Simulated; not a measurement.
# Au2Br6Sr2, revPBE: a self-consistent calculation at fixed positions

Program: an electronic-structure code (development build), plane waves with its own PAW datasets. The cell is a known structure type with other elements put in, at an estimated volume. It was generated, and needn't be a real material.

## Input

Lengths are in Å, energies in eV and positions fractional. Keys for the starting density, mixing and convergence are left out.

```yaml
crystal:
  lattice:
    - [0.0, 7.629167, 0.0]
    - [7.629167, 0.0, 0.0]
    - [3.814584, 3.814584, -5.559198]
  atoms:
    - { symbol: Au, position: [0.0, 0.0, 0.0] }
    - { symbol: Au, position: [0.5, 0.5, 0.0] }
    - { symbol: Br, position: [0.222, 0.222, 0.0] }
    - { symbol: Br, position: [0.222, 0.778, 0.0] }
    - { symbol: Br, position: [0.778, 0.778, 0.0] }
    - { symbol: Br, position: [0.778, 0.222, 0.0] }
    - { symbol: Br, position: [0.7122, 0.7122, 0.5756] }
    - { symbol: Br, position: [0.2878, 0.2878, 0.4244] }
    - { symbol: Sr, position: [0.75, 0.25, 0.5] }
    - { symbol: Sr, position: [0.25, 0.75, 0.5] }
kpoints:
  mp_grid: { grid: [3, 3, 3], shift: [0.0, 0.0, 0.0] }
magnetization:
  spin_polarized: false
scf:
  occupations: { method: fermi_dirac, width: 0.015 }
  lower_state_search: "off"
hamiltonian:
  pseudopotentials: { kind: paw }
  xc: revpbe
basis:
  ecutwfc: 420
```

## Result

- Free energy: -50149.9122 eV per cell, -5014.9912 eV per atom (its zero depends on the PAW datasets)
- Energy extrapolated to zero smearing: -50149.9097 eV per cell
- Valence electrons: 100
- k-points at the start of the run: 6
- Spin: not polarised

Electrons near each atom are the smooth valence density's integral over a sphere (radii in Å: Au 1.40, Br 1.40, Sr 1.40). The spheres may overlap, only waves up to 11 Å⁻¹ are summed, and the values aren't ionic charges.

| Atom | Electrons |
|---|---|
| Au 1 | 18.23 |
| Au 2 | 18.00 |
| Br 3 | 6.22 |
| Br 4 | 6.22 |
| Br 5 | 6.22 |
| Br 6 | 6.22 |
| Br 7 | 6.21 |
| Br 8 | 6.21 |
| Sr 9 | 7.81 |
| Sr 10 | 7.81 |

Long-wave Fourier components of the smooth valence density, as its integral over the cell times exp(-iG·r), in electrons:

| h k l | d, Å | Re | Im |
|---|---|---|---|
| 0 1 0 | 6.291 | 1.27 | 0.00 |
| 0 1 1 | 6.291 | 1.27 | 0.00 |
| 1 0 0 | 6.291 | 1.27 | 0.00 |
| 1 0 1 | 6.291 | 1.27 | 0.00 |
| 0 0 1 | 5.559 | 30.5 | 0.00 |
| 1 1 1 | 5.395 | 29.6 | 0.00 |
| 1 -1 0 | 5.395 | 29.6 | 0.00 |
| 1 1 0 | 3.872 | 32.7 | 0.00 |
| 1 -1 1 | 3.872 | 32.7 | 0.00 |
| 1 -1 -1 | 3.872 | 32.7 | 0.00 |
| 1 1 2 | 3.872 | 32.7 | 0.00 |
| 0 2 1 | 3.815 | 32.0 | 0.00 |
| 2 0 1 | 3.815 | 32.0 | 0.00 |
| 0 1 2 | 3.334 | 6.71 | 0.00 |

This state isn't known to be the ground state.
